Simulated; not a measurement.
# Pb2Tl4Hf2Se8, r2SCAN: a self-consistent calculation at fixed positions

Program: an electronic-structure code (development build), plane waves with its own PAW datasets. The cell is a slab in vacuum. It was generated, and needn't be a real material.

## Input

Lengths are in Å, energies in eV and positions fractional. Keys for the starting density, mixing and convergence are left out.

```yaml
crystal:
  lattice:
    - [7.068719, 0.0, 0.0]
    - [2.519068, -8.620315, 0.0]
    - [0.0, 0.0, 23.42486847]
  atoms:
    - { symbol: Pb, position: [0.828711, 0.889395, 0.4060858] }
    - { symbol: Pb, position: [0.424835, 0.540559, 0.65002787] }
    - { symbol: Tl, position: [0.804475, 0.381507, 0.41462539] }
    - { symbol: Tl, position: [0.874134, 0.157152, 0.57868338] }
    - { symbol: Tl, position: [0.358468, 0.088405, 0.64989919] }
    - { symbol: Tl, position: [0.348233, 0.262032, 0.49465775] }
    - { symbol: Hf, position: [0.926821, 0.651937, 0.57200407] }
    - { symbol: Hf, position: [0.330564, 0.748787, 0.50195829] }
    - { symbol: Se, position: [0.203595, 0.833229, 0.60551309] }
    - { symbol: Se, position: [0.607039, 0.516219, 0.54289566] }
    - { symbol: Se, position: [0.071295, 0.62383, 0.47541746] }
    - { symbol: Se, position: [0.620933, 0.916997, 0.53306077] }
    - { symbol: Se, position: [0.581022, 0.202806, 0.34997213] }
    - { symbol: Se, position: [0.107514, 0.423825, 0.61226823] }
    - { symbol: Se, position: [0.493934, 0.719201, 0.39898041] }
    - { symbol: Se, position: [0.112664, 0.056248, 0.45985599] }
kpoints:
  mp_grid: { grid: [3, 2, 1], shift: [0.0, 0.0, 0.0] }
magnetization:
  spin_polarized: false
scf:
  occupations: { method: fermi_dirac }
hamiltonian:
  pseudopotentials: { kind: paw }
  xc: r2scan
basis:
  ecutwfc: 500
efield:
  axis: 3
  dipole_correction: true
```

## Result

- Free energy: -144975.2968 eV per cell, -9060.9561 eV per atom (its zero depends on the PAW datasets)
- Energy extrapolated to zero smearing: -144975.2019 eV per cell
- Valence electrons: 260
- k-points at the start of the run: 4
- Spin: not polarised

Electrons near each atom are the smooth valence density's integral over a sphere (radii in Å: Pb 1.40, Tl 1.40, Hf 1.40, Se 1.40). The spheres may overlap, only waves up to 11 Å⁻¹ are summed, and the values aren't ionic charges.

| Atom | Electrons |
|---|---|
| Pb 1 | 11.77 |
| Pb 2 | 11.90 |
| Tl 3 | 11.16 |
| Tl 4 | 11.15 |
| Tl 5 | 11.15 |
| Tl 6 | 11.17 |
| Hf 7 | 23.99 |
| Hf 8 | 23.91 |
| Se 9 | 15.11 |
| Se 10 | 15.10 |
| Se 11 | 15.27 |
| Se 12 | 14.99 |
| Se 13 | 14.75 |
| Se 14 | 15.28 |
| Se 15 | 14.93 |
| Se 16 | 14.93 |

Long-wave Fourier components of the smooth valence density, as its integral over the cell times exp(-iG·r), in electrons:

| h k l | d, Å | Re | Im |
|---|---|---|---|
| 0 0 1 | 23.425 | -220 | 23.3 |
| 0 0 2 | 11.712 | 125 | -33.8 |
| 0 1 0 | 8.620 | -12.6 | 40.6 |
| 0 1 1 | 8.090 | 1.09 | -57.3 |
| 0 1 -1 | 8.090 | 21.2 | -27.5 |
| 0 0 3 | 7.808 | -29.8 | 28.9 |
| 0 1 2 | 6.943 | 6.91 | 65.5 |
| 0 1 -2 | 6.943 | -20.9 | 21.7 |
| 1 0 0 | 6.785 | -7.08 | -17.8 |
| 1 0 1 | 6.517 | 25.8 | 27.9 |
| 1 0 -1 | 6.517 | -26.7 | 1.98 |
| 1 1 0 | 6.252 | 10.2 | -1.10 |
| 1 1 1 | 6.040 | -5.62 | -4.81 |
| 1 1 -1 | 6.040 | -11.2 | 14.0 |

This state isn't known to be the ground state.
